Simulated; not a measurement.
# Si4, PBE: a self-consistent calculation at fixed positions

Program: an electronic-structure code (development build), plane waves with its own PAW datasets. The cell is a known structure type with other elements put in, at an estimated volume. It was generated, and needn't be a real material.

## Input

Lengths are in Å, energies in eV and positions fractional. Keys for the starting density, mixing and convergence are left out.

```yaml
crystal:
  lattice:
    - [2.155624, 3.648529, 0.0]
    - [2.155624, -3.648529, 0.0]
    - [0.0, 0.0, -4.30552]
  atoms:
    - { symbol: Si, position: [0.1525, 0.8475, 0.9215] }
    - { symbol: Si, position: [0.3475, 0.6525, 0.4215] }
    - { symbol: Si, position: [0.8475, 0.1525, 0.0785] }
    - { symbol: Si, position: [0.6525, 0.3475, 0.5785] }
kpoints:
  mp_grid: { grid: [5, 5, 4], shift: [0.0, 0.0, 0.5] }
magnetization:
  spin_polarized: false
scf:
  occupations: { method: cold, width: 0.0229 }
  lower_state_search: "off"
hamiltonian:
  pseudopotentials: { kind: paw }
  xc: pbe
basis:
  ecutwfc: 420
```

## Result

- Free energy: -2541.0740 eV per cell, -635.2685 eV per atom (its zero depends on the PAW datasets)
- Energy extrapolated to zero smearing: -2541.0738 eV per cell
- Valence electrons: 16
- k-points at the start of the run: 18
- Spin: not polarised

Electrons near each atom are the smooth valence density's integral over a sphere (radii in Å: Si 1.40). The spheres may overlap, only waves up to 11 Å⁻¹ are summed, and the values aren't ionic charges.

| Atom | Electrons |
|---|---|
| Si 1 | 3.43 |
| Si 2 | 3.43 |
| Si 3 | 3.43 |
| Si 4 | 3.43 |

Long-wave Fourier components of the smooth valence density, as its integral over the cell times exp(-iG·r), in electrons:

| h k l | d, Å | Re | Im |
|---|---|---|---|
| 1 -1 0 | 3.648 | -2.22 | 0.00 |
| 0 1 1 | 2.811 | 1.71 | 0.00 |
| 0 1 -1 | 2.811 | 1.71 | 0.00 |
| 1 0 1 | 2.811 | 1.71 | 0.00 |
| 1 0 -1 | 2.811 | 1.71 | 0.00 |
| 1 -1 1 | 2.784 | 1.50 | 0.00 |
| 1 -1 -1 | 2.784 | -1.50 | 0.00 |
| 1 1 0 | 2.156 | 0.67 | 0.00 |
| 0 0 2 | 2.153 | 0.39 | 0.00 |
| 1 -2 1 | 1.901 | 0.25 | 0.00 |
| 1 -2 -1 | 1.901 | 0.25 | 0.00 |
| 2 -1 1 | 1.901 | 0.25 | 0.00 |
| 2 -1 -1 | 1.901 | 0.25 | 0.00 |
| 0 1 2 | 1.862 | 0.27 | 0.00 |

This state isn't known to be the ground state.
